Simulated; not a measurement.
# Rh3Ho3In3, PBE: a self-consistent calculation at fixed positions

Program: an electronic-structure code (development build), plane waves with its own PAW datasets. The cell is strained, with displaced atoms. It was generated, and needn't be a real material.

## Input

Lengths are in Å, energies in eV and positions fractional. Keys for the starting density, mixing and convergence are left out.

```yaml
crystal:
  lattice:
    - [7.618119, -0.027518, -0.043819]
    - [-3.83289, 6.606381, 0.089828]
    - [-0.02262, 0.040484, 3.884755]
  atoms:
    - { symbol: Rh, position: [0.346994, 0.645812, 0.010288] }
    - { symbol: Rh, position: [0.63891, 0.320912, 0.990239] }
    - { symbol: Ho, position: [0.392746, 0.970367, 0.516106] }
    - { symbol: Ho, position: [0.579928, 0.5905, 0.511686] }
    - { symbol: Ho, position: [0.008332, 0.424807, 0.547959] }
    - { symbol: In, position: [0.714731, 0.942859, 0.983788] }
    - { symbol: In, position: [0.279565, 0.278648, 0.999009] }
    - { symbol: In, position: [0.956645, 0.731215, 0.95873] }
    - { symbol: Rh, position: [0.99004, 0.985961, 0.521579] }
kpoints:
  mp_grid: { grid: [3, 3, 5], shift: [0.5, 0.5, 0.5] }
magnetization:
  spin_polarized: false
scf:
  occupations: { method: fermi_dirac }
  lower_state_search: "off"
hamiltonian:
  pseudopotentials: { kind: paw }
  xc: pbe
basis:
  ecutwfc: 420
```

## Result

- Free energy: -69957.5953 eV per cell, -7773.0661 eV per atom (its zero depends on the PAW datasets)
- Energy extrapolated to zero smearing: -69956.5492 eV per cell
- Valence electrons: 153
- k-points at the start of the run: 23
- Spin: not polarised

Electrons near each atom are the smooth valence density's integral over a sphere (radii in Å: Rh 1.40, Ho 1.40, In 1.40). The spheres may overlap, only waves up to 11 Å⁻¹ are summed, and the values aren't ionic charges.

| Atom | Electrons |
|---|---|
| Rh 1 | 16.42 |
| Rh 2 | 16.22 |
| Ho 3 | 18.94 |
| Ho 4 | 19.13 |
| Ho 5 | 18.93 |
| In 6 | 11.68 |
| In 7 | 11.67 |
| In 8 | 11.68 |
| Rh 9 | 16.32 |

Long-wave Fourier components of the smooth valence density, as its integral over the cell times exp(-iG·r), in electrons:

| h k l | d, Å | Re | Im |
|---|---|---|---|
| 1 -1 0 | 6.616 | 5.01 | 2.08 |
| 0 1 0 | 6.591 | -7.52 | 8.85 |
| 1 0 0 | 6.576 | -9.41 | -0.52 |
| 0 0 1 | 3.884 | -6.38 | 12.5 |
| 1 -2 0 | 3.818 | 12.0 | -16.0 |
| 2 -1 0 | 3.809 | 9.07 | 11.6 |
| 1 1 0 | 3.795 | 3.76 | -7.02 |
| 1 -1 -1 | 3.380 | -0.19 | 1.83 |
| 0 1 1 | 3.377 | -8.28 | -4.86 |
| 1 0 1 | 3.345 | -13.3 | 9.06 |
| 1 0 -1 | 3.344 | -9.30 | -2.22 |
| 1 -1 1 | 3.320 | 2.10 | -2.06 |
| 0 1 -1 | 3.316 | -7.90 | -2.76 |
| 2 -2 0 | 3.308 | 16.5 | 2.48 |

This state isn't known to be the ground state.
